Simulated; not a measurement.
# Bi4MnS7, r2SCAN: a self-consistent calculation at fixed positions

Program: an electronic-structure code (development build), plane waves with its own PAW datasets. The cell is a slab in vacuum. It was generated, and needn't be a real material.

## Input

Lengths are in Å, energies in eV and positions fractional. Keys for the starting density, mixing and convergence are left out.

```yaml
crystal:
  lattice:
    - [6.716904, 0.0, 0.0]
    - [-1.172948, -3.790614, 0.0]
    - [0.0, 0.0, 19.787043]
  atoms:
    - { symbol: Bi, position: [0.616919, 0.270126, 0.478621] }
    - { symbol: Bi, position: [0.061114, 0.079006, 0.398546] }
    - { symbol: Bi, position: [0.709551, 0.338611, 0.065503] }
    - { symbol: Bi, position: [0.551267, 0.860365, 0.261474] }
    - { symbol: Mn, position: [0.140916, 0.0525, 0.165312] }
    - { symbol: S, position: [0.004332, 0.073412, 0.058638] }
    - { symbol: S, position: [0.24188, 0.101185, 0.269431] }
    - { symbol: S, position: [0.863392, 0.368913, 0.36798] }
    - { symbol: S, position: [0.845082, 0.009149, 0.526262] }
    - { symbol: S, position: [0.868533, 0.535026, 0.189452] }
    - { symbol: S, position: [0.416961, 0.720046, 0.131769] }
    - { symbol: S, position: [0.355337, 0.664368, 0.447635] }
kpoints:
  mp_grid: { grid: [3, 5, 1], shift: [0.5, 0.0, 0.0] }
magnetization:
  spin_polarized: false
scf:
  occupations: { method: fermi_dirac, width: 0.0692 }
  lower_state_search: "off"
hamiltonian:
  pseudopotentials: { kind: paw }
  xc: r2scan
basis:
  ecutwfc: 500
```

## Result

- Free energy: -59886.9448 eV per cell, -4990.5787 eV per atom (its zero depends on the PAW datasets)
- Energy extrapolated to zero smearing: -59886.8748 eV per cell
- Valence electrons: 117
- k-points at the start of the run: 8
- Spin: not polarised

Electrons near each atom are the smooth valence density's integral over a sphere (radii in Å: Bi 1.40, Mn 1.40, S 1.32). The spheres may overlap, only waves up to 11 Å⁻¹ are summed, and the values aren't ionic charges.

| Atom | Electrons |
|---|---|
| Bi 1 | 12.87 |
| Bi 2 | 13.06 |
| Bi 3 | 12.67 |
| Bi 4 | 12.62 |
| Mn 5 | 14.50 |
| S 6 | 5.33 |
| S 7 | 5.45 |
| S 8 | 5.77 |
| S 9 | 5.43 |
| S 10 | 5.25 |
| S 11 | 5.22 |
| S 12 | 5.36 |

Long-wave Fourier components of the smooth valence density, as its integral over the cell times exp(-iG·r), in electrons:

| h k l | d, Å | Re | Im |
|---|---|---|---|
| 0 0 1 | 19.787 | -10.9 | -67.1 |
| 0 0 2 | 9.893 | 9.62 | -8.55 |
| 0 0 3 | 6.596 | -22.1 | -22.7 |
| 1 0 0 | 6.417 | 3.44 | 9.27 |
| 1 0 1 | 6.104 | -1.41 | -4.73 |
| 1 0 -1 | 6.104 | 7.63 | 1.04 |
| 1 0 2 | 5.384 | 3.38 | 18.3 |
| 1 0 -2 | 5.384 | -1.16 | 17.3 |
| 0 0 4 | 4.947 | 4.04 | 8.05 |
| 1 0 3 | 4.599 | 7.72 | -8.09 |
| 1 0 -3 | 4.599 | -0.44 | 16.8 |
| 0 0 5 | 3.957 | -2.39 | -13.5 |
| 1 0 4 | 3.918 | -6.15 | 20.4 |
| 1 0 -4 | 3.918 | -42.0 | 6.44 |

This state isn't known to be the ground state.
